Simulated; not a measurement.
# Ca2Si4V4, r2SCANh: a self-consistent calculation at fixed positions

Program: an electronic-structure code (development build), plane waves with its own PAW datasets. The cell is a known structure type with other elements put in, at an estimated volume. It was generated, and needn't be a real material.

## Input

Lengths are in Å, energies in eV and positions fractional. Keys for the starting density, mixing and convergence are left out.

```yaml
crystal:
  lattice:
    - [1.852074, 3.207882, 0.0]
    - [-1.852074, 3.207882, 0.0]
    - [0.0, 0.0, 16.032273]
  atoms:
    - { symbol: Ca, position: [0.0, 0.0, 0.5] }
    - { symbol: Ca, position: [0.0, 0.0, 0.0] }
    - { symbol: Si, position: [0.6667, 0.6666, 0.32934] }
    - { symbol: Si, position: [0.3334, 0.3333, 0.82934] }
    - { symbol: Si, position: [0.6667, 0.6666, 0.17066] }
    - { symbol: Si, position: [0.3333, 0.3333, 0.67066] }
    - { symbol: V, position: [0.3333, 0.3334, 0.39679] }
    - { symbol: V, position: [0.6666, 0.6667, 0.89679] }
    - { symbol: V, position: [0.3333, 0.3334, 0.10321] }
    - { symbol: V, position: [0.6667, 0.6667, 0.60321] }
kpoints:
  mp_grid: { grid: [3, 3, 1], shift: [0, 0, 0] }
magnetization:
  spin_polarized: false
scf:
  occupations: { method: gaussian, width: 0.137 }
hamiltonian:
  pseudopotentials: { kind: paw }
  xc: r2scanh
basis:
  ecutwfc: 500
```

## Result

The hybrid ran on the mesh above. Its free energy and density were then corrected to a 6×6×2 mesh, by adding the change that an r2SCAN run showed between the two meshes.

- Free energy: -17852.6170 eV per cell, -1785.2617 eV per atom (its zero depends on the PAW datasets)
- Valence electrons: 88
- k-points at the start of the run: 4
- Spin: not polarised

Electrons near each atom are the smooth valence density's integral over a sphere (radii in Å: Ca 1.40, Si 1.40, V 1.40). The spheres may overlap, only waves up to 11 Å⁻¹ are summed, and the values aren't ionic charges.

| Atom | Electrons |
|---|---|
| Ca 1 | 8.88 |
| Ca 2 | 8.88 |
| Si 3 | 3.45 |
| Si 4 | 3.45 |
| Si 5 | 3.45 |
| Si 6 | 3.45 |
| V 7 | 12.29 |
| V 8 | 12.29 |
| V 9 | 12.29 |
| V 10 | 12.29 |

Long-wave Fourier components of the smooth valence density, as its integral over the cell times exp(-iG·r), in electrons:

| h k l | d, Å | Re | Im |
|---|---|---|---|
| 0 0 2 | 8.016 | 23.7 | 0.00 |
| 0 0 4 | 4.008 | -23.4 | 0.00 |
| 0 1 0 | 3.208 | -8.10 | 0.00 |
| 1 0 0 | 3.208 | -8.10 | 0.00 |
| 1 1 0 | 3.208 | -8.10 | 0.00 |
| 0 1 1 | 3.146 | -14.3 | 0.01 |
| 0 1 -1 | 3.146 | 14.3 | -0.01 |
| 1 0 1 | 3.146 | -14.3 | -0.01 |
| 1 0 -1 | 3.146 | 14.3 | 0.00 |
| 1 1 1 | 3.146 | 14.3 | -0.01 |
| 1 1 -1 | 3.146 | -14.3 | 0.00 |
| 0 1 2 | 2.978 | 7.69 | 0.00 |
| 0 1 -2 | 2.978 | 7.69 | 0.00 |
| 1 0 2 | 2.978 | 7.69 | -0.01 |

This state isn't known to be the ground state.
